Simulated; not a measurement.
# AgMgBr, PBE: a self-consistent calculation at fixed positions

Program: an electronic-structure code (development build), plane waves with its own PAW datasets. The cell is a known structure type with other elements put in, then strained and with its atoms displaced. It was generated, and needn't be a real material.

## Input

Lengths are in Å, energies in eV and positions fractional. Keys for the starting density, mixing and convergence are left out.

```yaml
crystal:
  lattice:
    - [0.041606, 3.616198, 3.576517]
    - [3.479187, 0.078209, 3.539913]
    - [3.470753, 3.571161, 0.086643]
  atoms:
    - { symbol: Ag, position: [0.224724, 0.249287, 0.27874] }
    - { symbol: Mg, position: [0.526499, 0.502124, 0.485492] }
    - { symbol: Br, position: [0.007341, 0.998473, 0.995324] }
kpoints:
  mp_grid: { grid: [5, 5, 5], shift: [0.0, 0.5, 0.5] }
magnetization:
  spin_polarized: false
scf:
  occupations: { method: gaussian, width: 0.0187 }
  lower_state_search: "off"
hamiltonian:
  pseudopotentials: { kind: paw }
  xc: pbe
basis:
  ecutwfc: 420
```

## Result

- Free energy: -12297.5176 eV per cell, -4099.1725 eV per atom (its zero depends on the PAW datasets)
- Energy extrapolated to zero smearing: -12297.5176 eV per cell
- Valence electrons: 36
- k-points at the start of the run: 63
- Spin: not polarised

Electrons near each atom are the smooth valence density's integral over a sphere (radii in Å: Ag 1.40, Mg 1.40, Br 1.40). The spheres may overlap, only waves up to 11 Å⁻¹ are summed, and the values aren't ionic charges.

| Atom | Electrons |
|---|---|
| Ag 1 | 17.91 |
| Mg 2 | 8.69 |
| Br 3 | 5.96 |

Long-wave Fourier components of the smooth valence density, as its integral over the cell times exp(-iG·r), in electrons:

| h k l | d, Å | Re | Im |
|---|---|---|---|
| 1 1 1 | 4.128 | -3.30 | 15.8 |
| 1 0 0 | 4.063 | -1.09 | -13.7 |
| 0 1 0 | 4.010 | -3.53 | -14.8 |
| 0 0 1 | 3.996 | -6.26 | -15.2 |
| 1 0 1 | 3.553 | -2.84 | -0.34 |
| 1 1 0 | 3.513 | -2.76 | -3.77 |
| 0 1 1 | 3.454 | -2.64 | 3.14 |
| 2 1 1 | 2.543 | 19.1 | -0.20 |
| 1 1 2 | 2.488 | 18.9 | -2.07 |
| 1 2 1 | 2.480 | 19.0 | -0.80 |
| 1 -1 0 | 2.465 | 18.7 | 0.56 |
| 0 1 -1 | 2.456 | 18.6 | 1.25 |
| 1 0 -1 | 2.446 | 17.9 | 1.77 |
| 2 1 2 | 2.164 | -5.22 | -8.28 |

This state isn't known to be the ground state.
